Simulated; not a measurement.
# TeK2Cl6, r2SCAN with spin-orbit coupling: a self-consistent calculation at fixed positions

Program: an electronic-structure code (development build), plane waves with its own PAW datasets. The cell is strained, with displaced atoms. It was generated, and needn't be a real material.

## Input

Lengths are in Å, energies in eV and positions fractional. Keys for the starting density, mixing and convergence are left out.

```yaml
crystal:
  lattice:
    - [-0.053455, 7.178439, 0.045573]
    - [7.318788, -0.053455, -0.058519]
    - [3.674046, 3.530267, -4.990087]
  atoms:
    - { symbol: Te, position: [0.010481, 0.94486, 0.054151] }
    - { symbol: K, position: [0.255618, 0.753684, 0.521085] }
    - { symbol: K, position: [0.707925, 0.215571, 0.534155] }
    - { symbol: Cl, position: [0.236289, 0.253969, 0.505368] }
    - { symbol: Cl, position: [0.746157, 0.770876, 0.48584] }
    - { symbol: Cl, position: [0.239289, 0.24377, 0.02858] }
    - { symbol: Cl, position: [0.257492, 0.697805, 0.049879] }
    - { symbol: Cl, position: [0.774934, 0.820968, 0.936071] }
    - { symbol: Cl, position: [0.732057, 0.201729, 0.040868] }
kpoints:
  mp_grid: { grid: [3, 3, 4], shift: [0.0, 0.0, 0.5] }
magnetization:
  noncollinear: true
  spin_orbit: true
scf:
  occupations: { method: fermi_dirac, width: 0.0412 }
hamiltonian:
  pseudopotentials: { kind: paw_fr }
  xc: r2scan
basis:
  ecutwfc: 500
```

## Result

- Free energy: -16577.7526 eV per cell, -1841.9725 eV per atom (its zero depends on the PAW datasets)
- Energy extrapolated to zero smearing: -16577.7526 eV per cell
- Valence electrons: 76
- k-points at the start of the run: 18
- Spin: spinor wavefunctions, with every site's spin moment under 0.01 μB

Electrons near each atom are the smooth valence density's integral over a sphere (radii in Å: Te 1.40, K 1.40, Cl 1.28). The spheres may overlap, only waves up to 11 Å⁻¹ are summed, and the values aren't ionic charges.

| Atom | Electrons |
|---|---|
| Te 1 | 13.93 |
| K 2 | 7.78 |
| K 3 | 7.78 |
| Cl 4 | 6.19 |
| Cl 5 | 6.34 |
| Cl 6 | 6.18 |
| Cl 7 | 6.18 |
| Cl 8 | 6.21 |
| Cl 9 | 6.18 |

Long-wave Fourier components of the smooth valence density, as its integral over the cell times exp(-iG·r), in electrons:

| h k l | d, Å | Re | Im |
|---|---|---|---|
| 0 1 1 | 5.944 | 11.9 | 0.33 |
| 1 0 0 | 5.859 | 11.8 | -1.28 |
| 0 1 0 | 5.853 | 17.5 | 3.66 |
| 1 0 1 | 5.790 | 10.8 | -4.73 |
| 1 -1 0 | 5.162 | 8.96 | 1.03 |
| 1 1 1 | 5.087 | 10.2 | 0.99 |
| 0 0 1 | 4.983 | 8.34 | -4.00 |
| 0 2 1 | 3.659 | 13.5 | 2.31 |
| 1 -1 -1 | 3.622 | 12.9 | 0.87 |
| 2 0 1 | 3.589 | 11.9 | -1.40 |
| 1 1 2 | 3.564 | 12.0 | -7.58 |
| 1 1 0 | 3.556 | 12.5 | 10.3 |
| 1 -1 1 | 3.549 | 10.8 | -3.61 |
| 1 -2 -1 | 3.134 | 10.2 | -3.83 |

This state isn't known to be the ground state.
